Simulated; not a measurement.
# V2Ba2O6, a composed functional +U: a self-consistent calculation at fixed positions

Program: an electronic-structure code (development build), plane waves with its own PAW datasets. The cell is a known structure type with other elements put in, then strained and with its atoms displaced. It was generated, and needn't be a real material.

## Input

Lengths are in Å, energies in eV and positions fractional. Keys for the starting density, mixing and convergence are left out.

```yaml
crystal:
  lattice:
    - [5.824799, 0.019863, 0.010495]
    - [-2.895198, 5.009697, -0.013486]
    - [0.00897, -0.008131, 4.963631]
  atoms:
    - { symbol: V, position: [0.028505, 0.015282, 0.989575] }
    - { symbol: V, position: [0.975945, 0.995548, 0.509632] }
    - { symbol: Ba, position: [0.318884, 0.653933, 0.748978] }
    - { symbol: Ba, position: [0.674963, 0.327661, 0.244963] }
    - { symbol: O, position: [0.151252, 0.860989, 0.257587] }
    - { symbol: O, position: [0.298184, 0.171536, 0.741256] }
    - { symbol: O, position: [0.13128, 0.272478, 0.235221] }
    - { symbol: O, position: [0.838476, 0.141199, 0.728871] }
    - { symbol: O, position: [0.714259, 0.847048, 0.236391] }
    - { symbol: O, position: [0.853384, 0.689212, 0.752587] }
kpoints:
  mp_grid: { grid: [4, 4, 4], shift: [0.5, 0.0, 0.0] }
magnetization:
  spin_polarized: false
scf:
  occupations: { method: cold, width: 0.0465 }
  lower_state_search: "off"
hamiltonian:
  pseudopotentials: { kind: paw }
  xc: { exchange: rpbe, correlation: pbe }
  hubbard:
    projectors: all-electron-ortho-atomic
    sites: [{ species: V, l: d, u: 7.49, j: 0.8 }]
basis:
  ecutwfc: 420
```

## Result

- Free energy: -21163.9675 eV per cell, -2116.3967 eV per atom (its zero depends on the PAW datasets)
- Energy extrapolated to zero smearing: -21163.9675 eV per cell
- Valence electrons: 82
- k-points at the start of the run: 32
- Spin: not polarised

Electrons near each atom are the smooth valence density's integral over a sphere (radii in Å: V 1.40, Ba 1.40, O 0.95). The spheres may overlap, only waves up to 11 Å⁻¹ are summed, and the values aren't ionic charges.

| Atom | Electrons |
|---|---|
| V 1 | 13.70 |
| V 2 | 13.67 |
| Ba 3 | 7.35 |
| Ba 4 | 7.35 |
| O 5 | 5.72 |
| O 6 | 5.74 |
| O 7 | 5.80 |
| O 8 | 5.76 |
| O 9 | 5.73 |
| O 10 | 5.69 |

Eigenvalues of the Hubbard occupation matrices (for one spin):

- V 1 3d: 0.15 0.17 0.32 0.36 0.60
- V 2 3d: 0.15 0.17 0.31 0.36 0.62

Long-wave Fourier components of the smooth valence density, as its integral over the cell times exp(-iG·r), in electrons:

| h k l | d, Å | Re | Im |
|---|---|---|---|
| 1 0 0 | 5.053 | 25.7 | 0.29 |
| 1 -1 0 | 5.023 | 24.9 | 0.21 |
| 0 1 0 | 5.019 | 24.4 | -1.77 |
| 0 0 1 | 4.964 | -0.07 | 1.30 |
| 1 0 1 | 3.544 | 1.56 | -2.47 |
| 1 -1 1 | 3.539 | -0.95 | -0.89 |
| 1 0 -1 | 3.538 | -1.99 | -3.09 |
| 0 1 -1 | 3.535 | 0.33 | 0.32 |
| 0 1 1 | 3.524 | -1.60 | -1.75 |
| 1 -1 -1 | 3.522 | 2.23 | -2.26 |
| 2 -1 0 | 2.912 | 14.4 | -0.69 |
| 1 1 0 | 2.910 | 14.4 | -0.57 |
| 1 -2 0 | 2.893 | 14.6 | 2.16 |
| 2 0 0 | 2.527 | -0.63 | -0.34 |

This state isn't known to be the ground state.
